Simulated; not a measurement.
# Rh4Lu4, PBE: a self-consistent calculation at fixed positions

Program: an electronic-structure code (development build), plane waves with its own PAW datasets. The cell is disordered. It was generated, and needn't be a real material.

## Input

Lengths are in Å, energies in eV and positions fractional. Keys for the starting density, mixing and convergence are left out.

```yaml
crystal:
  lattice:
    - [5.296573, -0.09554, -0.174784]
    - [0.412957, 5.788249, -0.532728]
    - [0.41174, 0.365205, 5.387251]
  atoms:
    - { symbol: Rh, position: [0.060596, 0.20652, 0.882858] }
    - { symbol: Rh, position: [0.695782, 0.685573, 0.306546] }
    - { symbol: Rh, position: [0.636031, 0.362717, 0.025542] }
    - { symbol: Rh, position: [0.436697, 0.014569, 0.155852] }
    - { symbol: Lu, position: [0.821813, 0.764967, 0.780335] }
    - { symbol: Lu, position: [0.95358, 0.079749, 0.363021] }
    - { symbol: Lu, position: [0.367996, 0.492836, 0.633917] }
    - { symbol: Lu, position: [0.190403, 0.615371, 0.149155] }
kpoints:
  mp_grid: { grid: [4, 3, 4], shift: [0.5, 0.5, 0.0] }
magnetization:
  spin_polarized: false
scf:
  occupations: { method: fermi_dirac }
  lower_state_search: "off"
hamiltonian:
  pseudopotentials: { kind: paw }
  xc: pbe
basis:
  ecutwfc: 420
```

## Result

- Free energy: -84542.1250 eV per cell, -10567.7656 eV per atom (its zero depends on the PAW datasets)
- Energy extrapolated to zero smearing: -84542.0122 eV per cell
- Valence electrons: 168
- k-points at the start of the run: 24
- Spin: not polarised

Electrons near each atom are the smooth valence density's integral over a sphere (radii in Å: Rh 1.40, Lu 1.40). The spheres may overlap, only waves up to 11 Å⁻¹ are summed, and the values aren't ionic charges.

| Atom | Electrons |
|---|---|
| Rh 1 | 16.32 |
| Rh 2 | 16.61 |
| Rh 3 | 16.53 |
| Rh 4 | 16.39 |
| Lu 5 | 23.03 |
| Lu 6 | 23.01 |
| Lu 7 | 23.08 |
| Lu 8 | 23.21 |

Long-wave Fourier components of the smooth valence density, as the integral over the cell of the density times exp(-iG·r), in electrons:

| h k l | d, Å | Re | Im |
|---|---|---|---|
| 0 1 0 | 5.817 | -13.9 | 11.8 |
| 0 0 1 | 5.409 | 16.7 | -14.8 |
| 1 0 0 | 5.287 | 9.17 | 3.16 |
| 1 1 0 | 4.028 | 11.5 | 14.2 |
| 0 1 -1 | 4.003 | -5.22 | 10.8 |
| 0 1 1 | 3.921 | -1.55 | -21.8 |
| 1 0 1 | 3.865 | -7.10 | -0.87 |
| 1 -1 0 | 3.806 | 35.4 | 20.2 |
| 1 0 -1 | 3.702 | 2.94 | -4.02 |
| 1 1 1 | 3.259 | -22.2 | -13.0 |
| 1 1 -1 | 3.203 | -0.03 | 8.04 |
| 1 -1 1 | 3.181 | -28.6 | 11.5 |
| 1 -1 -1 | 3.049 | -28.1 | -50.2 |
| 0 2 0 | 2.909 | 4.09 | -30.8 |

This state isn't known to be the ground state.
